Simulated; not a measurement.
# K2Ru2Cl8, a composed functional: a self-consistent calculation at fixed positions

Program: an electronic-structure code (development build), plane waves with its own PAW datasets. The cell is a known structure type with other elements put in, at an estimated volume, with no exact symmetry. It was generated, and needn't be a real material.

## Input

Lengths are in Å, energies in eV and positions fractional. Keys for the starting density, mixing and convergence are left out.

```yaml
crystal:
  lattice:
    - [5.305861, 0.0, 0.0]
    - [-0.012027, 8.068191, 0.0]
    - [-0.335095, 0.011192, 9.119607]
  atoms:
    - { symbol: K, position: [0.57612, 0.07981, 0.62336] }
    - { symbol: K, position: [0.57759, 0.92002, 0.12316] }
    - { symbol: Ru, position: [0.46327, 0.72309, 0.79251] }
    - { symbol: Ru, position: [0.46456, 0.27694, 0.29142] }
    - { symbol: Cl, position: [0.09068, 0.47761, 0.13769] }
    - { symbol: Cl, position: [0.16944, 0.92552, 0.85158] }
    - { symbol: Cl, position: [0.81816, 0.58222, 0.01538] }
    - { symbol: Cl, position: [0.08995, 0.52219, 0.63765] }
    - { symbol: Cl, position: [0.81829, 0.41765, 0.51444] }
    - { symbol: Cl, position: [0.17022, 0.07457, 0.35104] }
    - { symbol: Cl, position: [0.88105, 0.88151, 0.40711] }
    - { symbol: Cl, position: [0.88067, 0.11886, 0.90664] }
kpoints:
  mp_grid: { grid: [4, 3, 2], shift: [0.0, 0.0, 0.5] }
magnetization:
  spin_polarized: false
scf:
  occupations: { method: fermi_dirac, width: 0.1012 }
  lower_state_search: "off"
hamiltonian:
  pseudopotentials: { kind: paw }
  xc: { exchange: r2scan, correlation: pbe }
basis:
  ecutwfc: 500
```

## Result

- Free energy: -23530.8746 eV per cell, -1960.9062 eV per atom (its zero depends on the PAW datasets)
- Energy extrapolated to zero smearing: -23530.6463 eV per cell
- Valence electrons: 106
- k-points at the start of the run: 12
- Spin: not polarised

Electrons near each atom are the smooth valence density's integral over a sphere (radii in Å: K 1.40, Ru 1.40, Cl 1.28). The spheres may overlap, only waves up to 11 Å⁻¹ are summed, and the values aren't ionic charges.

| Atom | Electrons |
|---|---|
| K 1 | 7.84 |
| K 2 | 7.84 |
| Ru 3 | 14.66 |
| Ru 4 | 14.66 |
| Cl 5 | 6.34 |
| Cl 6 | 6.32 |
| Cl 7 | 6.36 |
| Cl 8 | 6.34 |
| Cl 9 | 6.36 |
| Cl 10 | 6.32 |
| Cl 11 | 6.26 |
| Cl 12 | 6.26 |

Long-wave Fourier components of the smooth valence density, as its integral over the cell times exp(-iG·r), in electrons:

| h k l | d, Å | Re | Im |
|---|---|---|---|
| 0 0 1 | 9.120 | 0.11 | -0.06 |
| 0 1 0 | 8.068 | 6.24 | -0.02 |
| 0 1 1 | 6.046 | -21.8 | 13.3 |
| 0 1 -1 | 6.039 | 21.8 | 13.3 |
| 1 0 0 | 5.302 | -10.6 | 2.60 |
| 1 0 -1 | 4.659 | -0.17 | -0.06 |
| 0 0 2 | 4.560 | -11.7 | 7.15 |
| 1 0 1 | 4.512 | 0.04 | 0.02 |
| 1 -1 0 | 4.434 | -8.46 | 0.92 |
| 1 1 0 | 4.428 | -8.31 | 0.98 |
| 1 -1 -1 | 4.038 | 17.9 | 25.1 |
| 0 2 0 | 4.034 | 4.68 | 0.02 |
| 1 1 -1 | 4.031 | -17.8 | -25.0 |
| 0 1 2 | 3.972 | -2.75 | 12.4 |

This state isn't known to be the ground state.
